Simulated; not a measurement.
# NaCrSe2Li2O2Cu, r2SCAN: a self-consistent calculation at fixed positions

Program: an electronic-structure code (development build), plane waves with its own PAW datasets. The cell is a stack of two films. It was generated, and needn't be a real material.

## Input

Lengths are in Å, energies in eV and positions fractional. Keys for the starting density, mixing and convergence are left out.

```yaml
crystal:
  lattice:
    - [3.30118, 0.008808, 0.001587]
    - [0.946467, 3.422289, -0.00493]
    - [0.005828, -0.018919, 12.046115]
  atoms:
    - { symbol: Na, position: [0.802502, 0.728443, 0.516321] }
    - { symbol: Cr, position: [0.467432, 0.371601, 0.215737], spin: 3.0 }
    - { symbol: Se, position: [0.831116, 0.735548, 0.093543] }
    - { symbol: Se, position: [0.107558, 0.067215, 0.332847] }
    - { symbol: Li, position: [0.777129, 0.472571, 0.882829] }
    - { symbol: Li, position: [0.238183, 0.954113, 0.84977] }
    - { symbol: O, position: [0.744138, 0.977931, 0.942075] }
    - { symbol: O, position: [0.229481, 0.473033, 0.792462] }
    - { symbol: Cu, position: [0.735933, 0.509435, 0.691719], spin: 1.0 }
kpoints:
  mp_grid: { grid: [6, 5, 2], shift: [0.5, 0.5, 0.5] }
magnetization:
  spin_polarized: true
scf:
  occupations: { method: fermi_dirac }
hamiltonian:
  pseudopotentials: { kind: paw }
  xc: r2scan
basis:
  ecutwfc: 500
```

## Result

- Free energy: -24007.5387 eV per cell, -2667.5043 eV per atom (its zero depends on the PAW datasets)
- Energy extrapolated to zero smearing: -24007.4942 eV per cell
- Valence electrons: 92
- k-points at the start of the run: 30
- Spin: collinear
- Total spin moment of the cell: about 3.4 μB

Electrons near each atom are the smooth valence density's integral over a sphere (radii in Å: Na 1.40, Cr 1.40, Se 1.40, Li 1.40, O 0.95, Cu 1.40). The spheres may overlap, only waves up to 11 Å⁻¹ are summed, and the values aren't ionic charges. The spin moments are the program's own, from other spheres that don't overlap.

| Atom | Electrons | Spin moment, μB |
|---|---|---|
| Na 1 | 8.39 | 0.00 |
| Cr 2 | 13.33 | 2.92 |
| Se 3 | 15.14 | -0.03 |
| Se 4 | 15.22 | -0.09 |
| Li 5 | 4.08 | 0.00 |
| Li 6 | 3.94 | 0.00 |
| O 7 | 5.62 | 0.13 |
| O 8 | 5.69 | -0.01 |
| Cu 9 | 18.45 | -0.01 |

Long-wave Fourier components of the smooth valence density, as its integral over the cell times exp(-iG·r), in electrons:

| h k l | d, Å | Re | Im |
|---|---|---|---|
| 0 0 1 | 12.046 | 3.67 | -5.01 |
| 0 0 2 | 6.023 | -19.5 | -7.78 |
| 0 0 3 | 4.015 | 6.44 | -5.30 |
| 0 1 0 | 3.420 | -13.6 | 7.32 |
| 0 1 -1 | 3.292 | 7.59 | 22.4 |
| 0 1 1 | 3.287 | -4.45 | -15.1 |
| 1 0 0 | 3.179 | 6.63 | 21.9 |
| 1 0 1 | 3.075 | -17.1 | 1.21 |
| 1 0 -1 | 3.073 | 10.6 | 4.27 |
| 0 0 4 | 3.011 | -0.26 | 1.52 |
| 0 1 -2 | 2.978 | 4.05 | -3.53 |
| 0 1 2 | 2.970 | 29.3 | 41.7 |
| 1 0 2 | 2.814 | 31.4 | 18.7 |
| 1 0 -2 | 2.810 | -15.1 | 4.49 |

This state isn't known to be the ground state.
